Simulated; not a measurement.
# Si2Cd, LDA: a self-consistent calculation at fixed positions

Program: an electronic-structure code (development build), plane waves with its own PAW datasets. The cell is a known structure type with other elements put in, then strained and with its atoms displaced. It was generated, and needn't be a real material.

## Input

Lengths are in Å, energies in eV and positions fractional. Keys for the starting density, mixing and convergence are left out.

```yaml
crystal:
  lattice:
    - [4.01287, -0.064913, -0.004429]
    - [-2.062652, 3.430423, 0.021053]
    - [-0.004414, 0.021681, 4.003141]
  atoms:
    - { symbol: Si, position: [0.323601, 0.677376, 0.502001] }
    - { symbol: Si, position: [0.641613, 0.314447, 0.4813] }
    - { symbol: Cd, position: [0.994328, 0.974567, 0.984845] }
kpoints:
  mp_grid: { grid: [5, 5, 5], shift: [0.5, 0.0, 0.0] }
magnetization:
  spin_polarized: false
scf:
  occupations: { method: fermi_dirac, width: 0.0119 }
  lower_state_search: "off"
hamiltonian:
  pseudopotentials: { kind: paw }
  xc: lda
basis:
  ecutwfc: 420
```

## Result

- Free energy: -9333.6791 eV per cell, -3111.2264 eV per atom (its zero depends on the PAW datasets)
- Energy extrapolated to zero smearing: -9333.6788 eV per cell
- Valence electrons: 28
- k-points at the start of the run: 63
- Spin: not polarised

Electrons near each atom are the smooth valence density's integral over a sphere (radii in Å: Si 1.40, Cd 1.40). The spheres may overlap, only waves up to 11 Å⁻¹ are summed, and the values aren't ionic charges.

| Atom | Electrons |
|---|---|
| Si 1 | 3.58 |
| Si 2 | 3.58 |
| Cd 3 | 18.78 |

Long-wave Fourier components of the smooth valence density, as its integral over the cell times exp(-iG·r), in electrons:

| h k l | d, Å | Re | Im |
|---|---|---|---|
| 0 0 1 | 4.003 | 11.8 | 1.29 |
| 1 -1 0 | 3.505 | 13.0 | -1.97 |
| 1 0 0 | 3.406 | 12.9 | 0.34 |
| 0 1 0 | 3.397 | 13.1 | 2.28 |
| 1 -1 -1 | 2.646 | 12.8 | -2.64 |
| 1 -1 1 | 2.627 | 12.8 | -0.26 |
| 0 1 1 | 2.604 | 12.2 | 3.09 |
| 1 0 1 | 2.599 | 12.7 | 1.70 |
| 1 0 -1 | 2.589 | 12.6 | -0.68 |
| 0 1 -1 | 2.576 | 12.5 | 0.76 |
| 2 -1 0 | 2.006 | 9.22 | -0.81 |
| 0 0 2 | 2.002 | 9.27 | 1.77 |
| 1 -2 0 | 2.000 | 8.81 | -2.58 |
| 1 1 0 | 1.945 | 8.52 | 1.70 |

This state isn't known to be the ground state.
